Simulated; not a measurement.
# HoNaS2, r2SCAN: a self-consistent calculation at fixed positions

Program: an electronic-structure code (development build), plane waves with its own PAW datasets. The cell is a known structure type with other elements put in, at an estimated volume. It was generated, and needn't be a real material.

## Input

Lengths are in Å, energies in eV and positions fractional. Keys for the starting density, mixing and convergence are left out.

```yaml
crystal:
  lattice:
    - [3.916831, 0.0, 0.0]
    - [-1.958416, 3.392077, 0.0]
    - [0.0, -2.261381, 6.660768]
  atoms:
    - { symbol: Ho, position: [0.5, 0.0, 0.5] }
    - { symbol: Na, position: [0.0, 0.0, 0.0] }
    - { symbol: S, position: [0.24146, 0.48292, 0.72438] }
    - { symbol: S, position: [0.75854, 0.51708, 0.27562] }
kpoints:
  mp_grid: { grid: [5, 6, 3], shift: [0.5, 0.5, 0.5] }
magnetization:
  spin_polarized: false
scf:
  occupations: { method: fermi_dirac }
  lower_state_search: standard
hamiltonian:
  pseudopotentials: { kind: paw }
  xc: r2scan
basis:
  ecutwfc: 500
```

## Result

- Free energy: -14636.0984 eV per cell, -3659.0246 eV per atom (its zero depends on the PAW datasets)
- Energy extrapolated to zero smearing: -14635.9281 eV per cell
- Valence electrons: 42
- k-points at the start of the run: 45
- Spin: not polarised

Electrons near each atom are the smooth valence density's integral over a sphere (radii in Å: Ho 1.40, Na 1.40, S 1.32). The spheres may overlap, only waves up to 11 Å⁻¹ are summed, and the values aren't ionic charges.

| Atom | Electrons |
|---|---|
| Ho 1 | 18.89 |
| Na 2 | 8.25 |
| S 3 | 5.43 |
| S 4 | 5.43 |

Long-wave Fourier components of the smooth valence density, as its integral over the cell times exp(-iG·r), in electrons:

| h k l | d, Å | Re | Im |
|---|---|---|---|
| 0 0 1 | 6.661 | -12.1 | 0.00 |
| 0 1 -1 | 3.344 | -7.13 | 0.00 |
| 1 -1 0 | 3.344 | -7.14 | 0.00 |
| 1 0 0 | 3.344 | -7.14 | 0.00 |
| 0 0 2 | 3.330 | 15.3 | 0.00 |
| 0 1 0 | 3.212 | 14.9 | 0.00 |
| 1 -1 1 | 3.212 | 14.9 | 0.00 |
| 1 0 -1 | 3.212 | 14.9 | 0.00 |
| 0 1 -2 | 2.806 | 24.0 | 0.00 |
| 1 -1 -1 | 2.806 | 24.0 | 0.00 |
| 1 0 1 | 2.806 | 24.0 | 0.00 |
| 0 1 1 | 2.586 | -4.75 | 0.00 |
| 1 -1 2 | 2.586 | -4.76 | 0.00 |
| 1 0 -2 | 2.586 | -4.76 | 0.00 |

This state isn't known to be the ground state.
